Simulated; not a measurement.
# Cu2ZnSnS4, PBE +U: a self-consistent calculation at fixed positions

Program: an electronic-structure code (development build), plane waves with its own PAW datasets. The cell is strained, with displaced atoms. It was generated, and needn't be a real material.

## Input

Lengths are in Å, energies in eV and positions fractional. Keys for the starting density, mixing and convergence are left out.

```yaml
crystal:
  lattice:
    - [-0.020538, 5.374684, 0.117462]
    - [5.368241, -0.020538, 0.151534]
    - [2.52258, 2.559814, -5.405797]
  atoms:
    - { symbol: Cu, position: [0.983841, 0.008503, 0.012349] }
    - { symbol: Cu, position: [0.757198, 0.26502, 0.485005] }
    - { symbol: Zn, position: [0.276801, 0.758513, 0.497193] }
    - { symbol: Sn, position: [0.507333, 0.490698, 0.013607] }
    - { symbol: S, position: [0.351061, 0.869144, 0.736357] }
    - { symbol: S, position: [0.151339, 0.102211, 0.258994] }
    - { symbol: S, position: [0.869182, 0.389349, 0.745167] }
    - { symbol: S, position: [0.612921, 0.613793, 0.294277] }
kpoints:
  mp_grid: { grid: [4, 4, 3], shift: [0.0, 0.5, 0.0] }
magnetization:
  spin_polarized: true
scf:
  occupations: { method: fermi_dirac }
hamiltonian:
  pseudopotentials: { kind: paw }
  xc: pbe
  hubbard:
    projectors: all-electron-atomic
    sites: [{ species: Cu, l: d, u: 3.33, j: 0.75 }]
basis:
  ecutwfc: 420
```

## Result

- Free energy: -26203.8016 eV per cell, -3275.4752 eV per atom (its zero depends on the PAW datasets)
- Energy extrapolated to zero smearing: -26203.8012 eV per cell
- Valence electrons: 88
- k-points at the start of the run: 24
- Spin: collinear, with every site's spin moment under 0.01 μB

Electrons near each atom are the smooth valence density's integral over a sphere (radii in Å: Cu 1.40, Zn 1.40, Sn 1.40, S 1.32). The spheres may overlap, only waves up to 11 Å⁻¹ are summed, and the values aren't ionic charges.

| Atom | Electrons |
|---|---|
| Cu 1 | 18.51 |
| Cu 2 | 18.68 |
| Zn 3 | 12.02 |
| Sn 4 | 12.43 |
| S 5 | 5.54 |
| S 6 | 5.49 |
| S 7 | 5.48 |
| S 8 | 5.60 |

Long-wave Fourier components of the smooth valence density, as its integral over the cell times exp(-iG·r), in electrons:

| h k l | d, Å | Re | Im |
|---|---|---|---|
| 0 0 1 | 5.530 | -1.19 | -3.92 |
| 0 1 0 | 4.934 | 4.86 | -7.63 |
| 1 0 0 | 4.916 | 4.67 | 8.09 |
| 1 0 1 | 4.751 | 8.99 | -4.40 |
| 0 1 1 | 4.723 | 5.93 | 3.33 |
| 1 -1 0 | 3.813 | -0.12 | -0.21 |
| 1 1 1 | 3.777 | 0.24 | 3.11 |
| 1 1 0 | 3.225 | 47.7 | -15.0 |
| 1 -1 1 | 3.152 | 45.7 | -10.2 |
| 1 -1 -1 | 3.126 | 45.7 | 12.6 |
| 0 1 -1 | 3.120 | 9.35 | 5.12 |
| 1 0 -1 | 3.103 | 6.80 | -4.86 |
| 1 1 2 | 3.022 | 45.9 | 6.54 |
| 1 0 2 | 2.980 | 2.58 | 7.19 |

This state isn't known to be the ground state.
